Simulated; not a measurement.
# Se7Mo2Ag3, a composed functional: a self-consistent calculation at fixed positions

Program: an electronic-structure code (development build), plane waves with its own PAW datasets. The cell is a stack of two films. It was generated, and needn't be a real material.

## Input

Lengths are in Å, energies in eV and positions fractional. Keys for the starting density, mixing and convergence are left out.

```yaml
crystal:
  lattice:
    - [3.543321, 0.034968, -0.060691]
    - [1.801943, 3.19293, -0.061127]
    - [-0.380073, -0.222587, 22.900152]
  atoms:
    - { symbol: Se, position: [0.429885, 0.273991, 0.289267] }
    - { symbol: Se, position: [0.7779, 0.541079, 0.05569] }
    - { symbol: Se, position: [0.48994, 0.252928, 0.404692] }
    - { symbol: Se, position: [0.777673, 0.598606, 0.179312] }
    - { symbol: Mo, position: [0.48149, 0.254893, 0.122125] }
    - { symbol: Mo, position: [0.761, 0.629474, 0.35292] }
    - { symbol: Ag, position: [0.852859, 0.596061, 0.527986] }
    - { symbol: Ag, position: [0.188985, 0.910364, 0.703638] }
    - { symbol: Ag, position: [0.514082, 0.249832, 0.876602] }
    - { symbol: Se, position: [0.186166, 0.88492, 0.574645] }
    - { symbol: Se, position: [0.550142, 0.234041, 0.752915] }
    - { symbol: Se, position: [0.84334, 0.600612, 0.920085] }
kpoints:
  mp_grid: { grid: [6, 6, 1], shift: [0.5, 0.5, 0.5] }
magnetization:
  spin_polarized: false
scf:
  occupations: { method: cold, width: 0.0813 }
  lower_state_search: "off"
hamiltonian:
  pseudopotentials: { kind: paw }
  xc:
    exchange: { pbe: { weight: 1.0, kappa: 1.192, mu: 0.2566 } }
    correlation: pbesol
basis:
  ecutwfc: 420
```

## Result

- Free energy: -71384.6299 eV per cell, -5948.7192 eV per atom (its zero depends on the PAW datasets)
- Energy extrapolated to zero smearing: -71384.6300 eV per cell
- Valence electrons: 197
- k-points at the start of the run: 18
- Spin: not polarised

Electrons near each atom are the smooth valence density's integral over a sphere (radii in Å: Se 1.40, Mo 1.40, Ag 1.40). The spheres may overlap, only waves up to 11 Å⁻¹ are summed, and the values aren't ionic charges.

| Atom | Electrons |
|---|---|
| Se 1 | 15.24 |
| Se 2 | 15.13 |
| Se 3 | 15.52 |
| Se 4 | 15.36 |
| Mo 5 | 12.85 |
| Mo 6 | 13.04 |
| Ag 7 | 18.43 |
| Ag 8 | 18.34 |
| Ag 9 | 18.46 |
| Se 10 | 15.41 |
| Se 11 | 15.29 |
| Se 12 | 15.39 |

Long-wave Fourier components of the smooth valence density, as its integral over the cell times exp(-iG·r), in electrons:

| h k l | d, Å | Re | Im |
|---|---|---|---|
| 0 0 1 | 22.887 | -4.09 | 0.48 |
| 0 0 2 | 11.444 | -4.81 | 2.34 |
| 0 0 3 | 7.629 | -6.44 | -1.67 |
| 0 0 4 | 5.722 | -18.0 | -5.76 |
| 0 0 5 | 4.577 | -35.7 | 39.9 |
| 0 0 6 | 3.814 | -29.1 | -48.9 |
| 0 0 7 | 3.270 | 20.2 | -14.1 |
| 0 1 0 | 3.175 | -27.2 | -11.0 |
| 0 1 -1 | 3.153 | -13.0 | -39.2 |
| 0 1 1 | 3.136 | -23.7 | 16.1 |
| 1 1 0 | 3.118 | -22.0 | 10.3 |
| 1 1 -1 | 3.106 | -11.3 | -27.5 |
| 0 1 -2 | 3.074 | -48.2 | 30.1 |
| 1 1 1 | 3.074 | -11.8 | 28.5 |

This state isn't known to be the ground state.
